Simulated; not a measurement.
# Ti2, PBE: a self-consistent calculation at fixed positions

Program: an electronic-structure code (development build), plane waves with its own PAW datasets. The system is an isolated atom, molecule or cluster in a periodic box.

## Input

Lengths are in Å, energies in eV and positions fractional. Keys for the starting density, mixing and convergence are left out.

```yaml
crystal:
  lattice:
    - [10.31262, 0.0, 0.0]
    - [0.0, 8.690619, 0.0]
    - [0.0, 0.0, 7.799702]
  atoms:
    - { symbol: Ti, position: [0.486874, 0.401895, 0.060276] }
    - { symbol: Ti, position: [0.766292, 0.168412, 0.907105] }
kpoints:
  mp_grid: { grid: [1, 1, 1], shift: [0.0, 0.0, 0.0] }
magnetization:
  spin_polarized: false
scf:
  occupations: { method: fermi_dirac }
  lower_state_search: "off"
hamiltonian:
  pseudopotentials: { kind: paw }
  xc: pbe
basis:
  ecutwfc: 420
```

## Result

- Free energy: -4987.9350 eV per cell, -2493.9675 eV per atom (its zero depends on the PAW datasets)
- Energy extrapolated to zero smearing: -4987.4403 eV per cell
- Valence electrons: 24
- k-points at the start of the run: 1
- Spin: not polarised

Electrons near each atom are the smooth valence density's integral over a sphere (radii in Å: Ti 1.40). The spheres may overlap, only waves up to 11 Å⁻¹ are summed, and the values aren't ionic charges.

| Atom | Electrons |
|---|---|
| Ti 1 | 10.34 |
| Ti 2 | 10.34 |

Long-wave Fourier components of the smooth valence density, as its integral over the cell times exp(-iG·r), in electrons:

| h k l | d, Å | Re | Im |
|---|---|---|---|
| 1 0 0 | 10.313 | -10.2 | 10.4 |
| 0 1 0 | 8.691 | -3.60 | -16.0 |
| 0 0 1 | 7.800 | 19.1 | 1.96 |
| 1 1 0 | 6.646 | 17.6 | 10.9 |
| 1 -1 0 | 6.646 | 0.34 | 0.53 |
| 1 0 1 | 6.221 | -14.6 | 12.1 |
| 1 0 -1 | 6.221 | -2.80 | 3.52 |
| 0 1 1 | 5.805 | -0.85 | -7.12 |
| 0 1 -1 | 5.805 | -6.18 | -18.4 |
| 2 0 0 | 5.156 | 0.07 | 3.39 |
| 1 1 1 | 5.058 | 14.3 | 11.1 |
| 1 1 -1 | 5.058 | 14.0 | 6.82 |
| 1 -1 1 | 5.058 | -3.78 | -7.41 |
| 1 -1 -1 | 5.058 | 5.85 | 7.28 |

This state isn't known to be the ground state.
